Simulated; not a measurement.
# Cs2Sm2Mn2S6, PBE: a self-consistent calculation at fixed positions

Program: an electronic-structure code (development build), plane waves with its own PAW datasets. The cell is a known structure type with other elements put in, then strained and with its atoms displaced. It was generated, and needn't be a real material.

## Input

Lengths are in Å, energies in eV and positions fractional. Keys for the starting density, mixing and convergence are left out.

```yaml
crystal:
  lattice:
    - [4.049969, 0.000245, -0.000154]
    - [2.024533, -7.467321, -0.000775]
    - [0.000405, -0.000997, -10.664643]
  atoms:
    - { symbol: Cs, position: [0.732785, 0.517054, 0.748199] }
    - { symbol: Cs, position: [0.263728, 0.473226, 0.251699] }
    - { symbol: Sm, position: [0.009468, 0.002136, 0.00449] }
    - { symbol: Sm, position: [0.006986, 0.996426, 0.498313] }
    - { symbol: Mn, position: [0.472083, 0.078369, 0.749379] }
    - { symbol: Mn, position: [0.539443, 0.923519, 0.253781] }
    - { symbol: S, position: [0.376852, 0.235879, 0.940048] }
    - { symbol: S, position: [0.628733, 0.765145, 0.445793] }
    - { symbol: S, position: [0.614765, 0.766893, 0.05933] }
    - { symbol: S, position: [0.374018, 0.241305, 0.558228] }
    - { symbol: S, position: [0.068117, 0.884458, 0.750251] }
    - { symbol: S, position: [0.965897, 0.111804, 0.245828] }
kpoints:
  mp_grid: { grid: [5, 3, 2], shift: [0.0, 0.0, 0.5] }
magnetization:
  spin_polarized: false
scf:
  occupations: { method: fermi_dirac }
  lower_state_search: "off"
hamiltonian:
  pseudopotentials: { kind: paw }
  xc: pbe
basis:
  ecutwfc: 420
```

## Result

- Free energy: -41045.4549 eV per cell, -3420.4546 eV per atom (its zero depends on the PAW datasets)
- Energy extrapolated to zero smearing: -41044.6175 eV per cell
- Valence electrons: 116
- k-points at the start of the run: 15
- Spin: not polarised

Electrons near each atom are the smooth valence density's integral over a sphere (radii in Å: Cs 1.40, Sm 1.40, Mn 1.40, S 1.32). The spheres may overlap, only waves up to 11 Å⁻¹ are summed, and the values aren't ionic charges.

| Atom | Electrons |
|---|---|
| Cs 1 | 6.70 |
| Cs 2 | 6.70 |
| Sm 3 | 13.75 |
| Sm 4 | 13.73 |
| Mn 5 | 14.33 |
| Mn 6 | 14.36 |
| S 7 | 5.34 |
| S 8 | 5.35 |
| S 9 | 5.33 |
| S 10 | 5.32 |
| S 11 | 5.31 |
| S 12 | 5.37 |

Long-wave Fourier components of the smooth valence density, as its integral over the cell times exp(-iG·r), in electrons:

| h k l | d, Å | Re | Im |
|---|---|---|---|
| 0 0 1 | 10.665 | -0.51 | -0.42 |
| 0 1 0 | 7.467 | 48.3 | -0.39 |
| 0 1 1 | 6.117 | 11.5 | -1.53 |
| 0 1 -1 | 6.116 | -11.3 | 0.13 |
| 0 0 2 | 5.332 | -8.26 | -0.33 |
| 0 1 2 | 4.340 | 5.89 | 0.54 |
| 0 1 -2 | 4.339 | 6.26 | 0.68 |
| 1 0 0 | 3.909 | -6.43 | -1.16 |
| 1 1 0 | 3.909 | -6.36 | -0.67 |
| 0 2 0 | 3.734 | 29.0 | 0.97 |
| 1 0 1 | 3.670 | 2.34 | -1.33 |
| 1 0 -1 | 3.670 | -1.94 | 0.53 |
| 1 1 1 | 3.670 | -3.28 | -0.34 |
| 1 1 -1 | 3.670 | 4.37 | -1.15 |

This state isn't known to be the ground state.
